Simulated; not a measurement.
# Ge4N4O2, a composed functional: a self-consistent calculation at fixed positions

Program: an electronic-structure code (development build), plane waves with its own PAW datasets. The cell is a slab in vacuum. It was generated, and needn't be a real material.

## Input

Lengths are in Å, energies in eV and positions fractional. Keys for the starting density, mixing and convergence are left out.

```yaml
crystal:
  lattice:
    - [5.538397, 0.0, 0.0]
    - [0.233447, 5.014437, 0.0]
    - [0.0, 0.0, 13.441966]
  atoms:
    - { symbol: Ge, position: [0.255081, 0.698681, 0.163606] }
    - { symbol: Ge, position: [0.395932, 0.168124, 0.298003] }
    - { symbol: Ge, position: [0.800978, 0.619728, 0.045426] }
    - { symbol: Ge, position: [0.381235, 0.131238, 0.070018] }
    - { symbol: "N", position: [0.282716, 0.287658, 0.175054] }
    - { symbol: "N", position: [0.385172, 0.837201, 0.29977] }
    - { symbol: "N", position: [0.713637, 0.314421, 0.034265] }
    - { symbol: "N", position: [0.443613, 0.800499, 0.081241] }
    - { symbol: O, position: [0.945045, 0.785045, 0.142075] }
    - { symbol: O, position: [0.749986, 0.29711, 0.303164] }
kpoints:
  mp_grid: { grid: [3, 4, 1], shift: [0.0, 0.0, 0.0] }
magnetization:
  spin_polarized: false
scf:
  occupations: { method: fermi_dirac }
  lower_state_search: "off"
hamiltonian:
  pseudopotentials: { kind: paw }
  xc:
    exchange: { pbe: { weight: 1.0, kappa: 0.619, mu: 0.2497 } }
    correlation: pbe
basis:
  ecutwfc: 420
```

## Result

- Free energy: -19883.2413 eV per cell, -1988.3241 eV per atom (its zero depends on the PAW datasets)
- Energy extrapolated to zero smearing: -19883.1352 eV per cell
- Valence electrons: 88
- k-points at the start of the run: 7
- Spin: not polarised

Electrons near each atom are the smooth valence density's integral over a sphere (radii in Å: Ge 1.40, N 1.02, O 0.95). The spheres may overlap, only waves up to 11 Å⁻¹ are summed, and the values aren't ionic charges.

| Atom | Electrons |
|---|---|
| Ge 1 | 14.40 |
| Ge 2 | 13.78 |
| Ge 3 | 14.03 |
| Ge 4 | 14.19 |
| N 5 | 5.09 |
| N 6 | 4.82 |
| N 7 | 4.86 |
| N 8 | 5.34 |
| O 9 | 5.74 |
| O 10 | 5.29 |

Long-wave Fourier components of the smooth valence density, as the integral over the cell of the density times exp(-iG·r), in electrons:

| h k l | d, Å | Re | Im |
|---|---|---|---|
| 0 0 1 | 13.442 | 39.8 | -57.1 |
| 0 0 2 | 6.721 | -3.20 | -29.4 |
| 1 0 0 | 5.532 | -19.4 | -13.0 |
| 1 0 1 | 5.116 | -19.5 | 14.9 |
| 1 0 -1 | 5.116 | 14.4 | -13.4 |
| 0 1 0 | 5.014 | 1.96 | -0.02 |
| 0 1 1 | 4.698 | -6.33 | 5.61 |
| 0 1 -1 | 4.698 | -3.54 | 14.2 |
| 0 0 3 | 4.481 | 10.4 | -16.4 |
| 1 0 2 | 4.271 | -4.74 | 15.5 |
| 1 0 -2 | 4.271 | 13.2 | 20.4 |
| 0 1 2 | 4.019 | 10.7 | 9.24 |
| 0 1 -2 | 4.019 | -22.5 | 0.82 |
| 1 1 0 | 3.804 | -14.0 | -0.69 |

This state isn't known to be the ground state.
